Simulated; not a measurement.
# Ta6Zr2, r2SCAN: a self-consistent calculation at fixed positions

Program: an electronic-structure code (development build), plane waves with its own PAW datasets. The cell is a known structure type with other elements put in, at an estimated volume. It was generated, and needn't be a real material.

## Input

Lengths are in Å, energies in eV and positions fractional. Keys for the starting density, mixing and convergence are left out.

```yaml
crystal:
  lattice:
    - [3.128677, 4.825376, 0.0]
    - [3.128677, -4.825376, 0.0]
    - [0.0, 0.0, -4.296823]
  atoms:
    - { symbol: Ta, position: [0.8249, 0.1751, 0.75] }
    - { symbol: Ta, position: [0.1751, 0.8249, 0.25] }
    - { symbol: Zr, position: [0.3679, 0.6321, 0.75] }
    - { symbol: Zr, position: [0.6321, 0.3679, 0.25] }
    - { symbol: Ta, position: [0.3079, 0.1179, 0.75] }
    - { symbol: Ta, position: [0.6921, 0.8821, 0.25] }
    - { symbol: Ta, position: [0.1179, 0.3079, 0.25] }
    - { symbol: Ta, position: [0.8821, 0.6921, 0.75] }
kpoints:
  mp_grid: { grid: [4, 4, 4], shift: [0.0, 0.0, 0.0] }
magnetization:
  spin_polarized: false
scf:
  occupations: { method: gaussian, width: 0.0974 }
  lower_state_search: "off"
hamiltonian:
  pseudopotentials: { kind: paw }
  xc: r2scan
basis:
  ecutwfc: 500
```

## Result

- Free energy: -68050.1565 eV per cell, -8506.2696 eV per atom (its zero depends on the PAW datasets)
- Energy extrapolated to zero smearing: -68050.1376 eV per cell
- Valence electrons: 102
- k-points at the start of the run: 21
- Spin: not polarised

Electrons near each atom are the smooth valence density's integral over a sphere (radii in Å: Ta 1.40, Zr 1.40). The spheres may overlap, only waves up to 11 Å⁻¹ are summed, and the values aren't ionic charges.

| Atom | Electrons |
|---|---|
| Ta 1 | 11.82 |
| Ta 2 | 11.82 |
| Zr 3 | 10.58 |
| Zr 4 | 10.58 |
| Ta 5 | 11.77 |
| Ta 6 | 11.77 |
| Ta 7 | 11.77 |
| Ta 8 | 11.77 |

Long-wave Fourier components of the smooth valence density, as its integral over the cell times exp(-iG·r), in electrons:

| h k l | d, Å | Re | Im |
|---|---|---|---|
| 0 1 0 | 5.250 | 4.56 | 0.00 |
| 1 0 0 | 5.250 | 4.56 | 0.00 |
| 1 -1 0 | 4.825 | 1.35 | 0.00 |
| 0 1 1 | 3.325 | -0.53 | 0.00 |
| 0 1 -1 | 3.325 | 0.53 | 0.00 |
| 1 0 1 | 3.325 | 0.53 | 0.00 |
| 1 0 -1 | 3.325 | -0.53 | 0.00 |
| 1 -1 1 | 3.209 | 2.17 | 0.00 |
| 1 -1 -1 | 3.209 | -2.17 | 0.00 |
| 1 1 0 | 3.129 | 1.67 | 0.00 |
| 1 -2 0 | 2.861 | -4.79 | 0.00 |
| 2 -1 0 | 2.861 | -4.79 | 0.00 |
| 0 2 0 | 2.625 | -14.9 | 0.00 |
| 2 0 0 | 2.625 | -14.9 | 0.00 |

This state isn't known to be the ground state.
